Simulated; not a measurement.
# CrKF3, HSE06: a self-consistent calculation at fixed positions

Program: an electronic-structure code (development build), plane waves with its own PAW datasets. The cell is a known structure type with other elements put in, at an estimated volume. It was generated, and needn't be a real material.

## Input

Lengths are in Å, energies in eV and positions fractional. Keys for the starting density, mixing and convergence are left out.

```yaml
crystal:
  lattice:
    - [4.096314, 0.0, 0.0]
    - [0.0, 4.096314, 0.0]
    - [0.0, 0.0, 4.096314]
  atoms:
    - { symbol: Cr, position: [0.0, 0.0, 0.0], spin: 3.0 }
    - { symbol: K, position: [0.5, 0.5, 0.5], spin: 0.0 }
    - { symbol: F, position: [0.5, 0.0, 0.0], spin: 0.0 }
    - { symbol: F, position: [0.0, 0.5, 0.0], spin: 0.0 }
    - { symbol: F, position: [0.0, 0.0, 0.5], spin: 0.0 }
kpoints:
  mp_grid: { grid: [5, 5, 5], shift: [0, 0, 0] }
magnetization:
  spin_polarized: true
scf:
  occupations: { method: fermi_dirac }
hamiltonian:
  pseudopotentials: { kind: paw }
  xc: hse06
basis:
  ecutwfc: 420
```

## Result

- Free energy: -7344.9835 eV per cell, -1468.9967 eV per atom (its zero depends on the PAW datasets)
- Energy extrapolated to zero smearing: -7344.9835 eV per cell
- Valence electrons: 44
- k-points at the start of the run: 10
- Spin: collinear
- Total spin moment of the cell: about 4.0 μB

Electrons near each atom are the smooth valence density's integral over a sphere (radii in Å: Cr 1.40, K 1.40, F 0.96). The spheres may overlap, only waves up to 11 Å⁻¹ are summed, and the values aren't ionic charges. The spin moments are the program's own, from other spheres that don't overlap.

| Atom | Electrons | Spin moment, μB |
|---|---|---|
| Cr 1 | 13.45 | 3.22 |
| K 2 | 7.82 | 0.00 |
| F 3 | 6.79 | 0.06 |
| F 4 | 6.79 | 0.06 |
| F 5 | 6.78 | 0.01 |

Long-wave Fourier components of the smooth valence density, as its integral over the cell times exp(-iG·r), in electrons:

| h k l | d, Å | Re | Im |
|---|---|---|---|
| 0 0 1 | 4.096 | 10.9 | 0.00 |
| 0 1 0 | 4.096 | 10.8 | 0.00 |
| 1 0 0 | 4.096 | 10.8 | 0.00 |
| 0 1 1 | 2.897 | 8.66 | 0.00 |
| 0 1 -1 | 2.897 | 8.66 | 0.00 |
| 1 0 1 | 2.897 | 8.66 | 0.00 |
| 1 0 -1 | 2.897 | 8.66 | 0.00 |
| 1 1 0 | 2.897 | 8.55 | 0.00 |
| 1 -1 0 | 2.897 | 8.55 | 0.00 |
| 1 1 1 | 2.365 | -10.1 | 0.00 |
| 1 1 -1 | 2.365 | -10.1 | 0.00 |
| 1 -1 1 | 2.365 | -10.1 | 0.00 |
| 1 -1 -1 | 2.365 | -10.1 | 0.00 |
| 0 0 2 | 2.048 | 22.5 | 0.00 |

This state isn't known to be the ground state. A hybrid can settle in a wrong state on a partly filled d or f shell, so these values are doubtful.
